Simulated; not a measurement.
# FeBaSe2O8, a composed functional: a self-consistent calculation at fixed positions

Program: an electronic-structure code (development build), plane waves with its own PAW datasets. The cell is a known structure type with other elements put in, at an estimated volume. It was generated, and needn't be a real material.

## Input

Lengths are in Å, energies in eV and positions fractional. Keys for the starting density, mixing and convergence are left out.

```yaml
crystal:
  lattice:
    - [4.18727965, 2.64684148, 0.0]
    - [4.18727965, -2.64684148, 0.0]
    - [0.69119919, 0.0, -8.06247478]
  atoms:
    - { symbol: Fe, position: [0.0, 0.0, 0.0] }
    - { symbol: Ba, position: [0.0, 0.0, 0.5] }
    - { symbol: Se, position: [0.3701, 0.3701, 0.798] }
    - { symbol: Se, position: [0.6299, 0.6299, 0.202] }
    - { symbol: O, position: [0.2371, 0.2371, 0.9374] }
    - { symbol: O, position: [0.7629, 0.7629, 0.0626] }
    - { symbol: O, position: [0.3128, 0.3128, 0.6298] }
    - { symbol: O, position: [0.6872, 0.6872, 0.3702] }
    - { symbol: O, position: [0.7066, 0.2416, 0.8193] }
    - { symbol: O, position: [0.7584, 0.2934, 0.1807] }
    - { symbol: O, position: [0.2934, 0.7584, 0.1807] }
    - { symbol: O, position: [0.2416, 0.7066, 0.8193] }
kpoints:
  mp_grid: { grid: [4, 4, 3], shift: [0.5, 0.5, 0.0] }
magnetization:
  spin_polarized: false
scf:
  occupations: { method: fermi_dirac }
  lower_state_search: "off"
hamiltonian:
  pseudopotentials: { kind: paw }
  xc:
    exchange: { pbe: { weight: 1.0, kappa: 0.998, mu: 0.2379 } }
    correlation: pbesol
basis:
  ecutwfc: 420
```

## Result

- Free energy: -26006.0255 eV per cell, -2167.1688 eV per atom (its zero depends on the PAW datasets)
- Energy extrapolated to zero smearing: -26006.0118 eV per cell
- Valence electrons: 106
- k-points at the start of the run: 16
- Spin: not polarised

Electrons near each atom are the smooth valence density's integral over a sphere (radii in Å: Fe 1.40, Ba 1.40, Se 1.40, O 0.95). The spheres may overlap, only waves up to 11 Å⁻¹ are summed, and the values aren't ionic charges.

| Atom | Electrons |
|---|---|
| Fe 1 | 15.82 |
| Ba 2 | 7.29 |
| Se 3 | 20.89 |
| Se 4 | 20.89 |
| O 5 | 6.05 |
| O 6 | 6.05 |
| O 7 | 6.10 |
| O 8 | 6.10 |
| O 9 | 6.03 |
| O 10 | 6.03 |
| O 11 | 6.03 |
| O 12 | 6.03 |

Long-wave Fourier components of the smooth valence density, as its integral over the cell times exp(-iG·r), in electrons:

| h k l | d, Å | Re | Im |
|---|---|---|---|
| 0 0 1 | 8.062 | 28.4 | 0.00 |
| 0 1 0 | 4.470 | -3.83 | 0.00 |
| 1 0 0 | 4.470 | -3.83 | 0.00 |
| 1 1 0 | 4.172 | 19.0 | 0.00 |
| 0 0 2 | 4.031 | -8.68 | 0.00 |
| 0 1 1 | 3.987 | 33.6 | 0.00 |
| 1 0 1 | 3.987 | 33.6 | 0.00 |
| 1 1 1 | 3.842 | -22.3 | 0.00 |
| 0 1 -1 | 3.836 | -22.3 | 0.00 |
| 1 0 -1 | 3.836 | -22.3 | 0.00 |
| 1 1 -1 | 3.583 | 43.2 | 0.00 |
| 0 1 2 | 3.064 | 35.9 | 0.00 |
| 1 0 2 | 3.064 | 35.9 | 0.00 |
| 1 1 2 | 3.031 | -10.1 | 0.00 |

This state isn't known to be the ground state.
